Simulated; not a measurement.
# Pd16Ca8, r2SCAN: a self-consistent calculation at fixed positions

Program: an electronic-structure code (development build), plane waves with its own PAW datasets. The cell is strained, with displaced atoms. It was generated, and needn't be a real material.

## Input

Lengths are in Å, energies in eV and positions fractional. Keys for the starting density, mixing and convergence are left out.

```yaml
crystal:
  lattice:
    - [4.099575, 8.270105, 0.00509]
    - [8.29677, -0.048811, 0.014966]
    - [-0.041829, 4.150042, -9.689428]
  atoms:
    - { symbol: Pd, position: [0.378473, 0.073411, 0.254684] }
    - { symbol: Pd, position: [0.374313, 0.560847, 0.248353] }
    - { symbol: Pd, position: [0.871191, 0.06967, 0.754504] }
    - { symbol: Pd, position: [0.88008, 0.315551, 0.254453] }
    - { symbol: Pd, position: [0.872013, 0.57213, 0.740947] }
    - { symbol: Pd, position: [0.880291, 0.809165, 0.253836] }
    - { symbol: Pd, position: [0.378571, 0.31317, 0.746397] }
    - { symbol: Pd, position: [0.371409, 0.824196, 0.74719] }
    - { symbol: Pd, position: [0.619254, 0.189629, 0.267466] }
    - { symbol: Pd, position: [0.624434, 0.689326, 0.256276] }
    - { symbol: Pd, position: [0.122734, 0.180464, 0.745049] }
    - { symbol: Pd, position: [0.122734, 0.446024, 0.250626] }
    - { symbol: Pd, position: [0.125451, 0.689145, 0.751228] }
    - { symbol: Pd, position: [0.125607, 0.93682, 0.253839] }
    - { symbol: Pd, position: [0.632482, 0.437281, 0.745824] }
    - { symbol: Pd, position: [0.627795, 0.926876, 0.755481] }
    - { symbol: Ca, position: [0.995607, 0.005849, 0.000593] }
    - { symbol: Ca, position: [0.009295, 0.501387, 0.995962] }
    - { symbol: Ca, position: [0.507154, 0.993065, 0.495409] }
    - { symbol: Ca, position: [0.493901, 0.253534, 0.999026] }
    - { symbol: Ca, position: [0.493973, 0.503974, 0.501517] }
    - { symbol: Ca, position: [0.502016, 0.756717, 0.993174] }
    - { symbol: Ca, position: [0.997035, 0.242972, 0.499793] }
    - { symbol: Ca, position: [0.993148, 0.746032, 0.49255] }
kpoints:
  mp_grid: { grid: [3, 3, 2], shift: [0.5, 0.5, 0.5] }
magnetization:
  spin_polarized: false
scf:
  occupations: { method: fermi_dirac, width: 0.1036 }
  lower_state_search: "off"
hamiltonian:
  pseudopotentials: { kind: paw }
  xc: r2scan
basis:
  ecutwfc: 500
```

## Result

- Free energy: -126348.6788 eV per cell, -5264.5283 eV per atom (its zero depends on the PAW datasets)
- Energy extrapolated to zero smearing: -126348.4684 eV per cell
- Valence electrons: 368
- k-points at the start of the run: 9
- Spin: not polarised

Electrons near each atom are the smooth valence density's integral over a sphere (radii in Å: Pd 1.40, Ca 1.40). The spheres may overlap, only waves up to 11 Å⁻¹ are summed, and the values aren't ionic charges.

| Atom | Electrons |
|---|---|
| Pd 1 | 17.10 |
| Pd 2 | 17.10 |
| Pd 3 | 17.11 |
| Pd 4 | 17.10 |
| Pd 5 | 17.12 |
| Pd 6 | 17.13 |
| Pd 7 | 17.09 |
| Pd 8 | 17.11 |
| Pd 9 | 17.11 |
| Pd 10 | 17.09 |
| Pd 11 | 17.10 |
| Pd 12 | 17.13 |
| Pd 13 | 17.10 |
| Pd 14 | 17.10 |
| Pd 15 | 17.10 |
| Pd 16 | 17.13 |
| Ca 17 | 8.30 |
| Ca 18 | 8.30 |
| Ca 19 | 8.33 |
| Ca 20 | 8.31 |
| Ca 21 | 8.32 |
| Ca 22 | 8.30 |
| Ca 23 | 8.32 |
| Ca 24 | 8.33 |

Long-wave Fourier components of the smooth valence density, as the integral over the cell of the density times exp(-iG·r), in electrons:

| h k l | d, Å | Re | Im |
|---|---|---|---|
| 0 0 1 | 9.688 | -5.77 | 0.10 |
| 1 0 1 | 7.626 | -1.50 | -2.77 |
| 1 0 0 | 7.623 | 0.60 | 0.56 |
| 0 1 0 | 7.316 | 0.33 | 1.39 |
| 1 1 0 | 7.259 | -2.06 | 1.14 |
| 0 1 -1 | 6.467 | 1.62 | -1.60 |
| 1 1 1 | 6.403 | 4.44 | 2.65 |
| 0 1 1 | 5.364 | -0.31 | 3.32 |
| 1 1 -1 | 5.355 | -4.21 | -0.41 |
| 1 0 2 | 5.097 | -5.03 | -2.36 |
| 1 0 -1 | 5.095 | 2.91 | -1.81 |
| 0 0 2 | 4.844 | -183 | 7.14 |
| 1 -1 1 | 4.595 | 0.14 | 3.55 |
| 2 1 1 | 4.544 | 1.60 | 1.75 |

This state isn't known to be the ground state.
